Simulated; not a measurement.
# Ge4Mn3Dy4, PBE: a self-consistent calculation at fixed positions

Program: an electronic-structure code (development build), plane waves with its own PAW datasets. The cell is a crystal's, with a point defect. It was generated, and needn't be a real material.

## Input

Lengths are in Å, energies in eV and positions fractional. Keys for the starting density, mixing and convergence are left out.

```yaml
crystal:
  lattice:
    - [6.96411, 0.025089, -0.000331]
    - [0.014597, 4.02649, 0.017261]
    - [-0.00038, 0.034117, 7.986385]
  atoms:
    - { symbol: Ge, position: [0.261148, 0.261214, 0.347094] }
    - { symbol: Ge, position: [0.208475, 0.7114, 0.859216] }
    - { symbol: Ge, position: [0.714873, 0.281088, 0.102725] }
    - { symbol: Ge, position: [0.726085, 0.687925, 0.624511] }
    - { symbol: Mn, position: [0.362834, 0.782472, 0.562793] }
    - { symbol: Mn, position: [0.642528, 0.268239, 0.392339] }
    - { symbol: Mn, position: [0.867851, 0.707277, 0.887873] }
    - { symbol: Dy, position: [0.008825, 0.246326, 0.652507] }
    - { symbol: Dy, position: [0.456896, 0.766209, 0.159453] }
    - { symbol: Dy, position: [0.516185, 0.278608, 0.832514] }
    - { symbol: Dy, position: [0.987273, 0.747174, 0.358286] }
kpoints:
  mp_grid: { grid: [3, 5, 3], shift: [0.5, 0.0, 0.0] }
magnetization:
  spin_polarized: false
scf:
  occupations: { method: fermi_dirac }
  lower_state_search: "off"
hamiltonian:
  pseudopotentials: { kind: paw }
  xc: pbe
basis:
  ecutwfc: 420
```

## Result

- Free energy: -71283.3394 eV per cell, -6480.3036 eV per atom (its zero depends on the PAW datasets)
- Energy extrapolated to zero smearing: -71281.8239 eV per cell
- Valence electrons: 181
- k-points at the start of the run: 23
- Spin: not polarised

Electrons near each atom are the smooth valence density's integral over a sphere (radii in Å: Ge 1.40, Mn 1.40, Dy 1.40). The spheres may overlap, only waves up to 11 Å⁻¹ are summed, and the values aren't ionic charges.

| Atom | Electrons |
|---|---|
| Ge 1 | 13.12 |
| Ge 2 | 13.09 |
| Ge 3 | 13.21 |
| Ge 4 | 13.31 |
| Mn 5 | 14.30 |
| Mn 6 | 14.41 |
| Mn 7 | 14.51 |
| Dy 8 | 18.12 |
| Dy 9 | 18.06 |
| Dy 10 | 18.11 |
| Dy 11 | 18.01 |

Long-wave Fourier components of the smooth valence density, as its integral over the cell times exp(-iG·r), in electrons:

| h k l | d, Å | Re | Im |
|---|---|---|---|
| 0 0 1 | 7.986 | -14.5 | 7.77 |
| 1 0 0 | 6.964 | -10.0 | 8.04 |
| 1 0 -1 | 5.249 | -12.7 | -3.75 |
| 1 0 1 | 5.248 | -16.1 | 18.2 |
| 0 1 0 | 4.026 | -13.3 | 10.6 |
| 0 0 2 | 3.993 | -12.1 | 14.6 |
| 0 1 1 | 3.608 | -6.00 | -2.15 |
| 0 1 -1 | 3.583 | -1.89 | 10.3 |
| 1 1 0 | 3.497 | 11.2 | 3.08 |
| 2 0 0 | 3.482 | 8.98 | 4.96 |
| 1 -1 0 | 3.475 | -13.3 | -19.9 |
| 1 0 -2 | 3.464 | -11.8 | -5.88 |
| 1 0 2 | 3.464 | 9.34 | 18.9 |
| 1 1 1 | 3.212 | 12.8 | 7.28 |

This state isn't known to be the ground state.
